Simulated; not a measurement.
# NaScSe2, revPBE: a self-consistent calculation at fixed positions

Program: an electronic-structure code (development build), plane waves with its own PAW datasets. The cell is strained, with displaced atoms. It was generated, and needn't be a real material.

## Input

Lengths are in Å, energies in eV and positions fractional. Keys for the starting density, mixing and convergence are left out.

```yaml
crystal:
  lattice:
    - [1.964854, 3.30501, -0.061414]
    - [-2.03783, 3.347143, -0.001999]
    - [-0.080322, -2.281864, 7.157916]
  atoms:
    - { symbol: Na, position: [0.978241, 0.99931, 0.999573] }
    - { symbol: Sc, position: [0.516008, 0.46221, 0.497526] }
    - { symbol: Se, position: [0.286996, 0.189402, 0.692324] }
    - { symbol: Se, position: [0.745277, 0.821045, 0.276566] }
kpoints:
  mp_grid: { grid: [5, 5, 3], shift: [0.0, 0.0, 0.5] }
magnetization:
  spin_polarized: false
scf:
  occupations: { method: fermi_dirac }
  lower_state_search: "off"
hamiltonian:
  pseudopotentials: { kind: paw }
  xc: revpbe
basis:
  ecutwfc: 420
```

## Result

- Free energy: -14580.0573 eV per cell, -3645.0143 eV per atom (its zero depends on the PAW datasets)
- Energy extrapolated to zero smearing: -14580.0571 eV per cell
- Valence electrons: 52
- k-points at the start of the run: 38
- Spin: not polarised

Electrons near each atom are the smooth valence density's integral over a sphere (radii in Å: Na 1.40, Sc 1.40, Se 1.40). The spheres may overlap, only waves up to 11 Å⁻¹ are summed, and the values aren't ionic charges.

| Atom | Electrons |
|---|---|
| Na 1 | 8.23 |
| Sc 2 | 9.55 |
| Se 3 | 15.18 |
| Se 4 | 15.14 |

Long-wave Fourier components of the smooth valence density, as its integral over the cell times exp(-iG·r), in electrons:

| h k l | d, Å | Re | Im |
|---|---|---|---|
| 0 0 1 | 7.133 | -9.12 | -0.92 |
| 0 0 2 | 3.567 | -6.36 | -3.82 |
| 0 1 0 | 3.426 | 9.81 | -1.93 |
| 1 0 0 | 3.336 | -2.99 | 1.94 |
| 1 1 -1 | 3.295 | -0.27 | 0.22 |
| 0 1 -1 | 3.279 | -9.29 | 4.52 |
| 1 0 -1 | 3.270 | -7.43 | 4.37 |
| 1 1 0 | 3.158 | -8.33 | 4.79 |
| 0 1 1 | 2.928 | 29.2 | 2.67 |
| 1 1 -2 | 2.849 | 31.8 | -5.12 |
| 1 0 1 | 2.822 | 33.2 | 0.32 |
| 1 0 -2 | 2.707 | 12.6 | -2.05 |
| 0 1 -2 | 2.671 | 3.05 | -1.72 |
| 1 1 1 | 2.602 | 11.0 | -0.36 |

This state isn't known to be the ground state.
